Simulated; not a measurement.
# NiTh, r2SCAN: a self-consistent calculation at fixed positions

Program: an electronic-structure code (development build), plane waves with its own PAW datasets. The cell is a known structure type with other elements put in, at an estimated volume. It was generated, and needn't be a real material.

## Input

Lengths are in Å, energies in eV and positions fractional. Keys for the starting density, mixing and convergence are left out.

```yaml
crystal:
  lattice:
    - [3.608381, 0.0, 0.0]
    - [0.0, 3.608381, 0.0]
    - [0.0, 0.0, 3.608381]
  atoms:
    - { symbol: Ni, position: [0.0, 0.0, 0.0] }
    - { symbol: Th, position: [0.5, 0.5, 0.5] }
kpoints:
  mp_grid: { grid: [5, 5, 5], shift: [0.0, 0.0, 0.0] }
magnetization:
  spin_polarized: false
scf:
  occupations: { method: tetrahedron }
  lower_state_search: "off"
hamiltonian:
  pseudopotentials: { kind: paw }
  xc: r2scan
basis:
  ecutwfc: 500
```

## Result

- Free energy: -19090.0746 eV per cell, -9545.0373 eV per atom (its zero depends on the PAW datasets)
- Valence electrons: 30
- k-points at the start of the run: 10
- Spin: not polarised

Electrons near each atom are the smooth valence density's integral over a sphere (radii in Å: Ni 1.38, Th 1.40). The spheres may overlap, only waves up to 11 Å⁻¹ are summed, and the values aren't ionic charges.

| Atom | Electrons |
|---|---|
| Ni 1 | 17.46 |
| Th 2 | 8.55 |

Long-wave Fourier components of the smooth valence density, as the integral over the cell of the density times exp(-iG·r), in electrons:

| h k l | d, Å | Re | Im |
|---|---|---|---|
| 0 0 1 | 3.608 | 9.60 | 0.00 |
| 0 1 0 | 3.608 | 9.60 | 0.00 |
| 1 0 0 | 3.608 | 9.60 | 0.00 |
| 0 1 1 | 2.551 | 15.0 | 0.00 |
| 0 1 -1 | 2.551 | 15.0 | 0.00 |
| 1 0 1 | 2.551 | 15.0 | 0.00 |
| 1 0 -1 | 2.551 | 15.0 | 0.00 |
| 1 1 0 | 2.551 | 15.0 | 0.00 |
| 1 -1 0 | 2.551 | 15.0 | 0.00 |
| 1 1 1 | 2.083 | 9.40 | 0.00 |
| 1 1 -1 | 2.083 | 9.40 | 0.00 |
| 1 -1 1 | 2.083 | 9.40 | 0.00 |
| 1 -1 -1 | 2.083 | 9.40 | 0.00 |
| 0 0 2 | 1.804 | 10.0 | 0.00 |

This state isn't known to be the ground state. Spin polarisation was switched off, and a magnetic state may lie much lower.
